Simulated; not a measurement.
# LaNi, r2SCAN: a self-consistent calculation at fixed positions

Program: an electronic-structure code (development build), plane waves with its own PAW datasets. The cell is a known structure type with other elements put in, then strained and with its atoms displaced. It was generated, and needn't be a real material.

## Input

Lengths are in Å, energies in eV and positions fractional. Keys for the starting density, mixing and convergence are left out.

```yaml
crystal:
  lattice:
    - [3.779299, 9.8e-05, 0.019112]
    - [9.8e-05, 3.674891, 0.006574]
    - [0.019112, 0.006574, 3.70674]
  atoms:
    - { symbol: La, position: [0.642304, 0.441817, 0.481914] }
    - { symbol: Ni, position: [0.040111, 0.043594, 0.999168] }
kpoints:
  mp_grid: { grid: [5, 5, 5], shift: [0.5, 0.0, 0.5] }
magnetization:
  spin_polarized: false
scf:
  occupations: { method: fermi_dirac, width: 0.0239 }
  lower_state_search: "off"
hamiltonian:
  pseudopotentials: { kind: paw }
  xc: r2scan
basis:
  ecutwfc: 500
```

## Result

- Free energy: -12109.9832 eV per cell, -6054.9916 eV per atom (its zero depends on the PAW datasets)
- Energy extrapolated to zero smearing: -12109.9816 eV per cell
- Valence electrons: 29
- k-points at the start of the run: 63
- Spin: not polarised

Electrons near each atom are the smooth valence density's integral over a sphere (radii in Å: La 1.40, Ni 1.38). The spheres may overlap, only waves up to 11 Å⁻¹ are summed, and the values aren't ionic charges.

| Atom | Electrons |
|---|---|
| La 1 | 8.25 |
| Ni 2 | 17.45 |

Long-wave Fourier components of the smooth valence density, as its integral over the cell times exp(-iG·r), in electrons:

| h k l | d, Å | Re | Im |
|---|---|---|---|
| 1 0 0 | 3.779 | 11.1 | 0.62 |
| 0 0 1 | 3.707 | 9.60 | -0.55 |
| 0 1 0 | 3.675 | 9.36 | -6.00 |
| 1 0 1 | 2.660 | 14.6 | -5.32 |
| 1 1 0 | 2.635 | 13.7 | -7.96 |
| 1 -1 0 | 2.635 | 13.7 | -2.59 |
| 1 0 -1 | 2.633 | 13.9 | -5.80 |
| 0 1 1 | 2.614 | 14.9 | -2.00 |
| 0 1 -1 | 2.605 | 15.1 | -2.75 |
| 1 1 1 | 2.157 | 7.85 | -4.74 |
| 1 -1 1 | 2.152 | 10.2 | 2.08 |
| 1 -1 -1 | 2.143 | 10.6 | 2.09 |
| 1 1 -1 | 2.138 | 8.00 | -4.46 |
| 2 0 0 | 1.890 | 8.55 | -5.83 |

This state isn't known to be the ground state.
